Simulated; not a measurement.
# Hg4Pd4, a composed functional: a self-consistent calculation at fixed positions

Program: an electronic-structure code (development build), plane waves with its own PAW datasets. The cell is disordered. It was generated, and needn't be a real material.

## Input

Lengths are in Å, energies in eV and positions fractional. Keys for the starting density, mixing and convergence are left out.

```yaml
crystal:
  lattice:
    - [5.43138, 0.010276, -0.397048]
    - [0.244867, 5.237256, 0.912381]
    - [0.087678, 1.155735, 5.457356]
  atoms:
    - { symbol: Hg, position: [0.612052, 0.582841, 0.397226] }
    - { symbol: Hg, position: [0.553802, 0.196444, 0.991725] }
    - { symbol: Pd, position: [0.828914, 0.631458, 0.822288] }
    - { symbol: Pd, position: [0.495448, 0.060178, 0.572107] }
    - { symbol: Pd, position: [0.048897, 0.217366, 0.292552] }
    - { symbol: Pd, position: [0.311324, 0.654163, 0.974563] }
    - { symbol: Hg, position: [0.087753, 0.67365, 0.393577] }
    - { symbol: Hg, position: [0.075155, 0.149174, 0.839029] }
kpoints:
  mp_grid: { grid: [4, 4, 4], shift: [0.0, 0.5, 0.0] }
magnetization:
  spin_polarized: false
scf:
  occupations: { method: fermi_dirac }
  lower_state_search: "off"
hamiltonian:
  pseudopotentials: { kind: paw }
  xc:
    exchange: { pbe: { weight: 1.0, kappa: 1.126, mu: 0.1174 } }
    correlation: pbesol
basis:
  ecutwfc: 420
```

## Result

- Free energy: -82252.3322 eV per cell, -10281.5415 eV per atom (its zero depends on the PAW datasets)
- Energy extrapolated to zero smearing: -82252.2663 eV per cell
- Valence electrons: 152
- k-points at the start of the run: 32
- Spin: not polarised

Electrons near each atom are the smooth valence density's integral over a sphere (radii in Å: Hg 1.40, Pd 1.40). The spheres may overlap, only waves up to 11 Å⁻¹ are summed, and the values aren't ionic charges.

| Atom | Electrons |
|---|---|
| Hg 1 | 18.69 |
| Hg 2 | 18.64 |
| Pd 3 | 17.26 |
| Pd 4 | 17.22 |
| Pd 5 | 17.24 |
| Pd 6 | 17.31 |
| Hg 7 | 18.72 |
| Hg 8 | 18.67 |

Long-wave Fourier components of the smooth valence density, as its integral over the cell times exp(-iG·r), in electrons:

| h k l | d, Å | Re | Im |
|---|---|---|---|
| 1 0 0 | 5.428 | 1.45 | -5.90 |
| 0 0 1 | 5.164 | 3.13 | 2.77 |
| 0 1 0 | 4.930 | -8.41 | -2.85 |
| 0 1 1 | 4.509 | 3.54 | 0.06 |
| 1 0 -1 | 3.887 | 5.07 | -1.93 |
| 1 1 0 | 3.764 | -5.63 | -8.24 |
| 1 0 1 | 3.611 | -7.20 | -9.86 |
| 1 -1 0 | 3.545 | -3.00 | -9.75 |
| 1 -1 -1 | 3.484 | -11.6 | 6.47 |
| 1 1 1 | 3.453 | 14.6 | -7.92 |
| 0 1 -1 | 3.042 | -0.56 | -21.8 |
| 0 1 2 | 2.750 | -12.9 | -15.3 |
| 1 1 -1 | 2.749 | 12.8 | 18.2 |
| 2 0 0 | 2.714 | 28.4 | -26.9 |

This state isn't known to be the ground state.
